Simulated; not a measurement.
# Ca2Ge2K2S8, r2SCAN: a self-consistent calculation at fixed positions

Program: an electronic-structure code (development build), plane waves with its own PAW datasets. The cell is a slab in vacuum. It was generated, and needn't be a real material.

## Input

Lengths are in Å, energies in eV and positions fractional. Keys for the starting density, mixing and convergence are left out.

```yaml
crystal:
  lattice:
    - [6.377071, 0.0, 0.0]
    - [0.017486, -6.338259, 0.0]
    - [0.0, 0.0, 16.760199]
  atoms:
    - { symbol: Ca, position: [0.93922, 0.165954, 0.092555] }
    - { symbol: Ca, position: [0.450395, 0.603689, 0.164719] }
    - { symbol: Ge, position: [0.965427, 0.664158, 0.054265] }
    - { symbol: Ge, position: [0.477449, 0.101202, 0.212101] }
    - { symbol: K, position: [0.984024, 0.93874, 0.345601] }
    - { symbol: K, position: [0.505748, 0.406137, 0.396098] }
    - { symbol: S, position: [0.262947, 0.443282, 0.027587] }
    - { symbol: S, position: [0.74301, 0.310629, 0.236038] }
    - { symbol: S, position: [0.218409, 0.258652, 0.220256] }
    - { symbol: S, position: [0.733881, 0.475239, 0.059001] }
    - { symbol: S, position: [0.003993, 0.51083, 0.434705] }
    - { symbol: S, position: [0.544393, 0.825525, 0.288696] }
    - { symbol: S, position: [0.552709, 0.976407, 0.099597] }
    - { symbol: S, position: [0.077038, 0.761461, 0.163308] }
kpoints:
  mp_grid: { grid: [3, 3, 1], shift: [0.0, 0.0, 0.0] }
magnetization:
  spin_polarized: false
scf:
  occupations: { method: fermi_dirac }
  lower_state_search: "off"
hamiltonian:
  pseudopotentials: { kind: paw }
  xc: r2scan
basis:
  ecutwfc: 500
```

## Result

- Free energy: -22588.9170 eV per cell, -1613.4941 eV per atom (its zero depends on the PAW datasets)
- Energy extrapolated to zero smearing: -22588.6996 eV per cell
- Valence electrons: 114
- k-points at the start of the run: 5
- Spin: not polarised

Electrons near each atom are the smooth valence density's integral over a sphere (radii in Å: Ca 1.40, Ge 1.40, K 1.40, S 1.32). The spheres may overlap, only waves up to 11 Å⁻¹ are summed, and the values aren't ionic charges.

| Atom | Electrons |
|---|---|
| Ca 1 | 8.57 |
| Ca 2 | 8.70 |
| Ge 3 | 13.72 |
| Ge 4 | 14.06 |
| K 5 | 7.82 |
| K 6 | 7.82 |
| S 7 | 5.20 |
| S 8 | 5.38 |
| S 9 | 5.69 |
| S 10 | 5.77 |
| S 11 | 4.99 |
| S 12 | 5.41 |
| S 13 | 5.51 |
| S 14 | 5.52 |

Long-wave Fourier components of the smooth valence density, as its integral over the cell times exp(-iG·r), in electrons:

| h k l | d, Å | Re | Im |
|---|---|---|---|
| 0 0 1 | 16.760 | 31.3 | -75.4 |
| 0 0 2 | 8.380 | -6.40 | -26.9 |
| 1 0 0 | 6.377 | -0.69 | 3.07 |
| 0 1 0 | 6.338 | -7.61 | -1.74 |
| 1 0 1 | 5.960 | 7.50 | 11.8 |
| 1 0 -1 | 5.960 | 5.70 | -8.22 |
| 0 1 1 | 5.928 | -7.91 | -0.30 |
| 0 1 -1 | 5.928 | 0.57 | 9.41 |
| 0 0 3 | 5.587 | -3.45 | -21.5 |
| 1 0 2 | 5.075 | 24.3 | 4.08 |
| 1 0 -2 | 5.075 | 23.8 | 4.72 |
| 0 1 2 | 5.055 | -20.3 | 7.98 |
| 0 1 -2 | 5.055 | -23.6 | 8.90 |
| 1 1 0 | 4.502 | -3.36 | 12.9 |

This state isn't known to be the ground state.
